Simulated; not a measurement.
# Pb2Tl4Hf2Se8, LDA: a self-consistent calculation at fixed positions

Program: an electronic-structure code (development build), plane waves with its own PAW datasets. The cell matches entry 4337052 of the Crystallography Open Database, at 1.009 times its volume per atom.

## Input

Lengths are in Å, energies in eV and positions fractional. Keys for the starting density, mixing and convergence are left out.

```yaml
crystal:
  lattice:
    - [7.99857298, 4.24905382, 0.0]
    - [7.99857298, -4.24905382, 0.0]
    - [2.29123908, 0.0, -6.60888362]
  atoms:
    - { symbol: Pb, position: [0.62245, 0.37755, 0.75] }
    - { symbol: Pb, position: [0.37755, 0.62245, 0.25] }
    - { symbol: Tl, position: [0.62211, 0.87409, 0.77141] }
    - { symbol: Tl, position: [0.12591, 0.37789, 0.72859] }
    - { symbol: Tl, position: [0.37789, 0.12591, 0.22859] }
    - { symbol: Tl, position: [0.87409, 0.62211, 0.27141] }
    - { symbol: Hf, position: [0.12311, 0.87689, 0.75] }
    - { symbol: Hf, position: [0.87689, 0.12311, 0.25] }
    - { symbol: Se, position: [0.20173, 0.99571, 0.99644] }
    - { symbol: Se, position: [0.00429, 0.79827, 0.50356] }
    - { symbol: Se, position: [0.79827, 0.00429, 0.00356] }
    - { symbol: Se, position: [0.99571, 0.20173, 0.49644] }
    - { symbol: Se, position: [0.45103, 0.76643, 0.5331] }
    - { symbol: Se, position: [0.23357, 0.54897, 0.9669] }
    - { symbol: Se, position: [0.54897, 0.23357, 0.4669] }
    - { symbol: Se, position: [0.76643, 0.45103, 0.0331] }
kpoints:
  mp_grid: { grid: [3, 3, 3], shift: [0.5, 0.5, 0.0] }
magnetization:
  spin_polarized: false
scf:
  occupations: { method: fermi_dirac, width: 0.0483 }
  lower_state_search: "off"
hamiltonian:
  pseudopotentials: { kind: paw }
  xc: lda
basis:
  ecutwfc: 420
```

## Result

- Free energy: -141822.8472 eV per cell, -8863.9280 eV per atom (its zero depends on the PAW datasets)
- Energy extrapolated to zero smearing: -141822.8472 eV per cell
- Valence electrons: 260
- k-points at the start of the run: 10
- Spin: not polarised

Electrons near each atom are the smooth valence density's integral over a sphere (radii in Å: Pb 1.40, Tl 1.40, Hf 1.40, Se 1.40). The spheres may overlap, only waves up to 11 Å⁻¹ are summed, and the values aren't ionic charges.

| Atom | Electrons |
|---|---|
| Pb 1 | 11.89 |
| Pb 2 | 11.89 |
| Tl 3 | 11.17 |
| Tl 4 | 11.17 |
| Tl 5 | 11.17 |
| Tl 6 | 11.17 |
| Hf 7 | 23.90 |
| Hf 8 | 23.90 |
| Se 9 | 15.06 |
| Se 10 | 15.06 |
| Se 11 | 15.06 |
| Se 12 | 15.06 |
| Se 13 | 15.00 |
| Se 14 | 15.00 |
| Se 15 | 15.00 |
| Se 16 | 15.00 |

Long-wave Fourier components of the smooth valence density, as its integral over the cell times exp(-iG·r), in electrons:

| h k l | d, Å | Re | Im |
|---|---|---|---|
| 1 1 0 | 7.557 | 58.2 | 0.00 |
| 0 1 0 | 7.407 | 29.5 | 0.00 |
| 1 0 0 | 7.407 | 29.5 | 0.00 |
| 0 1 1 | 5.379 | -29.7 | 0.00 |
| 1 0 1 | 5.379 | 29.7 | 0.00 |
| 0 1 -1 | 4.580 | 18.3 | 0.00 |
| 1 0 -1 | 4.580 | -18.3 | 0.00 |
| 1 2 0 | 4.334 | 17.7 | 0.00 |
| 2 1 0 | 4.334 | 17.7 | 0.00 |
| 1 -1 0 | 4.249 | -5.51 | 0.00 |
| 1 2 1 | 4.208 | -21.2 | 0.00 |
| 2 1 1 | 4.208 | 21.2 | 0.00 |
| 2 2 0 | 3.779 | 6.55 | 0.00 |
| 0 2 0 | 3.704 | 2.24 | 0.00 |

This state isn't known to be the ground state.
